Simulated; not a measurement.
# Sc7Ca, PBE: a self-consistent calculation at fixed positions

Program: an electronic-structure code (development build), plane waves with its own PAW datasets. The cell is a crystal's, with a point defect. It was generated, and needn't be a real material.

## Input

Lengths are in Å, energies in eV and positions fractional. Keys for the starting density, mixing and convergence are left out.

```yaml
crystal:
  lattice:
    - [-2.350573, 4.556217, 2.270745]
    - [4.652383, -0.036441, 4.565608]
    - [2.253564, 4.495649, -2.246617]
  atoms:
    - { symbol: Sc, position: [0.995654, 0.958636, 0.077193] }
    - { symbol: Sc, position: [0.923736, 0.489077, 0.08596] }
    - { symbol: Sc, position: [0.476326, 0.462382, 0.500564] }
    - { symbol: Sc, position: [0.479583, 0.830983, 0.043728] }
    - { symbol: Sc, position: [0.481832, 0.006442, 0.551133] }
    - { symbol: Ca, position: [0.5295, 0.262329, 0.012749] }
    - { symbol: Sc, position: [0.020884, 0.290547, 0.524323] }
    - { symbol: Sc, position: [0.05914, 0.770414, 0.503656] }
kpoints:
  mp_grid: { grid: [4, 3, 4], shift: [0.5, 0.0, 0.0] }
magnetization:
  spin_polarized: false
scf:
  occupations: { method: fermi_dirac }
  lower_state_search: "off"
hamiltonian:
  pseudopotentials: { kind: paw }
  xc: pbe
basis:
  ecutwfc: 420
```

## Result

- Free energy: -16763.4441 eV per cell, -2095.4305 eV per atom (its zero depends on the PAW datasets)
- Energy extrapolated to zero smearing: -16763.1894 eV per cell
- Valence electrons: 87
- k-points at the start of the run: 24
- Spin: not polarised

Electrons near each atom are the smooth valence density's integral over a sphere (radii in Å: Sc 1.40, Ca 1.40). The spheres may overlap, only waves up to 11 Å⁻¹ are summed, and the values aren't ionic charges.

| Atom | Electrons |
|---|---|
| Sc 1 | 9.62 |
| Sc 2 | 9.59 |
| Sc 3 | 9.64 |
| Sc 4 | 9.65 |
| Sc 5 | 9.61 |
| Ca 6 | 8.75 |
| Sc 7 | 9.59 |
| Sc 8 | 9.61 |

Long-wave Fourier components of the smooth valence density, as its integral over the cell times exp(-iG·r), in electrons:

| h k l | d, Å | Re | Im |
|---|---|---|---|
| 0 1 0 | 6.517 | 2.78 | -0.78 |
| 1 0 0 | 5.299 | -0.39 | -2.14 |
| 0 0 1 | 5.206 | -3.07 | -7.48 |
| 1 0 1 | 4.525 | 1.10 | 4.03 |
| 1 -1 0 | 4.156 | -7.96 | -7.48 |
| 0 1 1 | 4.085 | 7.45 | 4.58 |
| 1 1 0 | 4.068 | -0.02 | -0.43 |
| 0 1 -1 | 4.050 | 1.23 | 1.19 |
| 1 -1 1 | 3.736 | -4.01 | -4.28 |
| 1 1 1 | 3.698 | -2.01 | -5.87 |
| 0 2 0 | 3.259 | 3.37 | 18.3 |
| 1 0 -1 | 3.224 | -3.03 | 12.7 |
| 1 -1 -1 | 2.912 | -0.20 | -1.80 |
| 1 1 -1 | 2.869 | 0.49 | -1.18 |

This state isn't known to be the ground state.
